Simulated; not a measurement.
# Sn3Zn2Sc3, PBE: a self-consistent calculation at fixed positions

Program: an electronic-structure code (development build), plane waves with its own PAW datasets. The cell is a crystal's, with a point defect. It was generated, and needn't be a real material.

## Input

Lengths are in Å, energies in eV and positions fractional. Keys for the starting density, mixing and convergence are left out.

```yaml
crystal:
  lattice:
    - [2.381082, 4.103742, -0.013643]
    - [-2.418578, 4.12539, -0.021497]
    - [0.017195, -0.044419, 10.580369]
  atoms:
    - { symbol: Sn, position: [0.974584, 0.945036, 0.995983] }
    - { symbol: Zn, position: [0.991543, 0.029136, 0.292584] }
    - { symbol: Zn, position: [0.009027, 0.97665, 0.718386] }
    - { symbol: Sc, position: [0.315553, 0.246098, 0.491934] }
    - { symbol: Sc, position: [0.32418, 0.302729, 0.171413] }
    - { symbol: Sc, position: [0.366012, 0.312595, 0.830224] }
    - { symbol: Sn, position: [0.665015, 0.668708, 0.368667] }
    - { symbol: Sn, position: [0.701912, 0.685962, 0.627132] }
kpoints:
  mp_grid: { grid: [4, 4, 2], shift: [0.0, 0.5, 0.5] }
magnetization:
  spin_polarized: false
scf:
  occupations: { method: fermi_dirac }
  lower_state_search: "off"
hamiltonian:
  pseudopotentials: { kind: paw }
  xc: pbe
basis:
  ecutwfc: 420
```

## Result

- Free energy: -31119.0878 eV per cell, -3889.8860 eV per atom (its zero depends on the PAW datasets)
- Energy extrapolated to zero smearing: -31118.9719 eV per cell
- Valence electrons: 99
- k-points at the start of the run: 16
- Spin: not polarised

Electrons near each atom are the smooth valence density's integral over a sphere (radii in Å: Sn 1.40, Zn 1.40, Sc 1.40). The spheres may overlap, only waves up to 11 Å⁻¹ are summed, and the values aren't ionic charges.

| Atom | Electrons |
|---|---|
| Sn 1 | 12.18 |
| Zn 2 | 11.20 |
| Zn 3 | 11.20 |
| Sc 4 | 9.54 |
| Sc 5 | 9.30 |
| Sc 6 | 9.30 |
| Sn 7 | 12.36 |
| Sn 8 | 12.38 |

Long-wave Fourier components of the smooth valence density, as its integral over the cell times exp(-iG·r), in electrons:

| h k l | d, Å | Re | Im |
|---|---|---|---|
| 0 0 1 | 10.580 | -10.7 | -0.30 |
| 0 0 2 | 5.290 | -9.12 | 2.85 |
| 0 1 0 | 4.162 | 14.6 | -1.07 |
| 1 0 0 | 4.130 | 9.44 | 0.13 |
| 1 1 0 | 4.114 | -0.78 | 4.70 |
| 0 1 -1 | 3.883 | 12.0 | -8.61 |
| 0 1 1 | 3.864 | 4.16 | -6.95 |
| 1 0 -1 | 3.849 | 10.6 | -10.4 |
| 1 1 -1 | 3.846 | 20.7 | 17.3 |
| 1 0 1 | 3.845 | 8.78 | -8.91 |
| 1 1 1 | 3.824 | 10.8 | 18.8 |
| 0 0 3 | 3.527 | 14.2 | -0.80 |
| 0 1 -2 | 3.282 | -6.41 | 2.20 |
| 1 1 -2 | 3.261 | -10.7 | -2.65 |

This state isn't known to be the ground state.
